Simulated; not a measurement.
# Y2Ge4Rh4, BLYP: a self-consistent calculation at fixed positions

Program: an electronic-structure code (development build), plane waves with its own PAW datasets. The cell is strained, with displaced atoms. It was generated, and needn't be a real material.

## Input

Lengths are in Å, energies in eV and positions fractional. Keys for the starting density, mixing and convergence are left out.

```yaml
crystal:
  lattice:
    - [-0.036186, 8.900004, 0.00194]
    - [4.177218, -0.018093, -0.058044]
    - [2.15176, 2.214748, -5.076018]
  atoms:
    - { symbol: "Y", position: [0.004449, 0.980106, 0.026485] }
    - { symbol: "Y", position: [0.48696, 0.914348, 0.011507] }
    - { symbol: Ge, position: [0.18703, 0.351421, 0.320827] }
    - { symbol: Ge, position: [0.676434, 0.376279, 0.246358] }
    - { symbol: Ge, position: [0.308672, 0.589874, 0.766572] }
    - { symbol: Ge, position: [0.810661, 0.663926, 0.811393] }
    - { symbol: Rh, position: [0.364985, 0.232686, 0.529376] }
    - { symbol: Rh, position: [0.877534, 0.29894, 0.448183] }
    - { symbol: Rh, position: [0.115003, 0.755715, 0.545831] }
    - { symbol: Rh, position: [0.642201, 0.768139, 0.475737] }
kpoints:
  mp_grid: { grid: [3, 5, 4], shift: [0.0, 0.5, 0.5] }
magnetization:
  spin_polarized: false
scf:
  occupations: { method: methfessel_paxton, width: 0.1434 }
  lower_state_search: "off"
hamiltonian:
  pseudopotentials: { kind: paw }
  xc: blyp
basis:
  ecutwfc: 420
```

## Result

- Free energy: -50617.4422 eV per cell, -5061.7442 eV per atom (its zero depends on the PAW datasets)
- Energy extrapolated to zero smearing: -50617.4416 eV per cell
- Valence electrons: 146
- k-points at the start of the run: 30
- Spin: not polarised

Electrons near each atom are the smooth valence density's integral over a sphere (radii in Å: Y 1.40, Ge 1.40, Rh 1.40). The spheres may overlap, only waves up to 11 Å⁻¹ are summed, and the values aren't ionic charges.

| Atom | Electrons |
|---|---|
| Y 1 | 8.79 |
| Y 2 | 8.81 |
| Ge 3 | 13.48 |
| Ge 4 | 13.55 |
| Ge 5 | 13.26 |
| Ge 6 | 13.21 |
| Rh 7 | 16.52 |
| Rh 8 | 16.29 |
| Rh 9 | 16.47 |
| Rh 10 | 16.30 |

Long-wave Fourier components of the smooth valence density, as its integral over the cell times exp(-iG·r), in electrons:

| h k l | d, Å | Re | Im |
|---|---|---|---|
| 1 0 0 | 8.144 | 2.28 | -0.45 |
| 1 0 1 | 5.366 | 8.39 | 6.03 |
| 0 0 1 | 5.046 | -38.7 | -1.78 |
| 2 0 0 | 4.072 | -19.6 | -0.56 |
| 2 0 1 | 4.071 | -11.7 | 4.48 |
| 0 1 1 | 3.898 | -21.0 | 10.5 |
| 0 1 0 | 3.821 | -17.5 | 3.67 |
| 1 1 1 | 3.721 | -4.92 | -5.20 |
| 1 -1 0 | 3.710 | 5.49 | -1.21 |
| 1 0 -1 | 3.677 | -12.1 | 6.04 |
| 1 -1 -1 | 3.341 | -1.79 | -3.66 |
| 1 1 0 | 3.253 | -7.18 | -0.68 |
| 2 -1 0 | 3.058 | 5.50 | -5.85 |
| 2 1 1 | 3.032 | 3.00 | 1.03 |

This state isn't known to be the ground state.
